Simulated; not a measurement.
# Ba2Y2Ag2Tl6, PBE: a self-consistent calculation at fixed positions

Program: an electronic-structure code (development build), plane waves with its own PAW datasets. The cell is a known structure type with other elements put in, then strained and with its atoms displaced. It was generated, and needn't be a real material.

## Input

Lengths are in Å, energies in eV and positions fractional. Keys for the starting density, mixing and convergence are left out.

```yaml
crystal:
  lattice:
    - [4.286151, -0.068467, 0.070976]
    - [2.256665, -7.506567, -0.122529]
    - [-0.179702, -0.241153, -11.398794]
  atoms:
    - { symbol: Ba, position: [0.809219, 0.510711, 0.742158] }
    - { symbol: Ba, position: [0.303268, 0.535525, 0.265766] }
    - { symbol: "Y", position: [0.926814, 0.037951, 0.983112] }
    - { symbol: "Y", position: [0.971702, 0.995013, 0.510164] }
    - { symbol: Ag, position: [0.536925, 0.047093, 0.756321] }
    - { symbol: Ag, position: [0.55587, 0.94051, 0.270539] }
    - { symbol: Tl, position: [0.346496, 0.303361, 0.928531] }
    - { symbol: Tl, position: [0.678209, 0.721754, 0.473682] }
    - { symbol: Tl, position: [0.615601, 0.747395, 0.057257] }
    - { symbol: Tl, position: [0.348024, 0.274133, 0.55794] }
    - { symbol: Tl, position: [0.146086, 0.808433, 0.735099] }
    - { symbol: Tl, position: [0.900954, 0.165448, 0.253099] }
kpoints:
  mp_grid: { grid: [5, 3, 2], shift: [0.5, 0.0, 0.0] }
magnetization:
  spin_polarized: false
scf:
  occupations: { method: fermi_dirac, width: 0.0652 }
  lower_state_search: "off"
hamiltonian:
  pseudopotentials: { kind: paw }
  xc: pbe
basis:
  ecutwfc: 420
```

## Result

- Free energy: -103441.5212 eV per cell, -8620.1268 eV per atom (its zero depends on the PAW datasets)
- Energy extrapolated to zero smearing: -103441.4619 eV per cell
- Valence electrons: 158
- k-points at the start of the run: 16
- Spin: not polarised

Electrons near each atom are the smooth valence density's integral over a sphere (radii in Å: Ba 1.40, Y 1.40, Ag 1.40, Tl 1.40). The spheres may overlap, only waves up to 11 Å⁻¹ are summed, and the values aren't ionic charges.

| Atom | Electrons |
|---|---|
| Ba 1 | 7.46 |
| Ba 2 | 7.38 |
| Y 3 | 8.88 |
| Y 4 | 8.95 |
| Ag 5 | 18.13 |
| Ag 6 | 18.12 |
| Tl 7 | 11.41 |
| Tl 8 | 11.41 |
| Tl 9 | 11.31 |
| Tl 10 | 11.35 |
| Tl 11 | 11.47 |
| Tl 12 | 11.39 |

Long-wave Fourier components of the smooth valence density, as its integral over the cell times exp(-iG·r), in electrons:

| h k l | d, Å | Re | Im |
|---|---|---|---|
| 0 0 1 | 11.386 | -5.46 | 5.27 |
| 0 1 0 | 7.464 | 38.2 | 3.13 |
| 0 1 1 | 6.370 | 5.79 | -5.62 |
| 0 1 -1 | 6.123 | -7.86 | -2.29 |
| 0 0 2 | 5.693 | -18.4 | 3.12 |
| 0 1 2 | 4.624 | -10.8 | 1.29 |
| 0 1 -2 | 4.436 | -21.2 | -3.81 |
| 1 1 0 | 4.152 | -22.0 | 10.3 |
| 1 0 0 | 4.082 | -23.7 | 10.4 |
| 1 1 -1 | 3.927 | 16.8 | 2.30 |
| 1 0 -1 | 3.897 | -15.0 | -1.15 |
| 1 1 1 | 3.876 | -10.5 | -3.05 |
| 0 0 3 | 3.796 | 3.02 | 6.80 |
| 1 0 1 | 3.791 | 10.6 | 0.88 |

This state isn't known to be the ground state.
